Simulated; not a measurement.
# RbTmS2, PBE +U: a self-consistent calculation at fixed positions

Program: an electronic-structure code (development build), plane waves with its own PAW datasets. The cell is a known structure type with other elements put in, at an estimated volume. It was generated, and needn't be a real material.

## Input

Lengths are in Å, energies in eV and positions fractional. Keys for the starting density, mixing and convergence are left out.

```yaml
crystal:
  lattice:
    - [2.007521, 3.477125, 0.0]
    - [-2.007521, 3.477125, 0.0]
    - [0.0, -2.318083, 7.351634]
  atoms:
    - { symbol: Rb, position: [0.0, 0.0, 0.0] }
    - { symbol: Tm, position: [0.5, 0.5, 0.5] }
    - { symbol: S, position: [0.23376, 0.23376, 0.70128] }
    - { symbol: S, position: [0.76624, 0.76624, 0.29872] }
kpoints:
  mp_grid: { grid: [5, 5, 3], shift: [0.5, 0.5, 0.5] }
magnetization:
  spin_polarized: false
scf:
  occupations: { method: fermi_dirac }
hamiltonian:
  pseudopotentials: { kind: paw }
  xc: pbe
  hubbard:
    projectors: all-electron-ortho-atomic
    sites: [{ species: Tm, l: f, u: 7.34, j: 0.9 }]
basis:
  ecutwfc: 420
```

## Result

- Free energy: -17986.7053 eV per cell, -4496.6763 eV per atom (its zero depends on the PAW datasets)
- Energy extrapolated to zero smearing: -17986.6695 eV per cell
- Valence electrons: 44
- k-points at the start of the run: 24
- Spin: not polarised

Electrons near each atom are the smooth valence density's integral over a sphere (radii in Å: Rb 1.40, Tm 1.40, S 1.32). The spheres may overlap, only waves up to 11 Å⁻¹ are summed, and the values aren't ionic charges.

| Atom | Electrons |
|---|---|
| Rb 1 | 7.52 |
| Tm 2 | 20.78 |
| S 3 | 5.37 |
| S 4 | 5.37 |

Eigenvalues of the Hubbard occupation matrices (for one spin):

- Tm 2 4f: 0.20 1.00 1.00 1.00 1.00 1.00 1.00

Long-wave Fourier components of the smooth valence density, as its integral over the cell times exp(-iG·r), in electrons:

| h k l | d, Å | Re | Im |
|---|---|---|---|
| 0 0 1 | 7.352 | -16.7 | 0.00 |
| 0 0 2 | 3.676 | 16.6 | 0.00 |
| 0 1 0 | 3.435 | -11.2 | 0.00 |
| 1 1 -1 | 3.435 | -11.2 | 0.00 |
| 1 0 0 | 3.435 | -11.2 | 0.00 |
| 0 1 -1 | 3.316 | 15.1 | 0.00 |
| 1 1 0 | 3.316 | 15.1 | 0.00 |
| 1 0 -1 | 3.316 | 15.1 | 0.00 |
| 0 1 1 | 2.941 | 24.4 | 0.00 |
| 1 1 -2 | 2.941 | 24.4 | 0.00 |
| 1 0 1 | 2.941 | 24.4 | 0.00 |
| 0 1 -2 | 2.731 | -9.00 | 0.00 |
| 1 0 -2 | 2.731 | -9.00 | 0.00 |
| 1 1 1 | 2.731 | -9.00 | 0.00 |

This state isn't known to be the ground state.
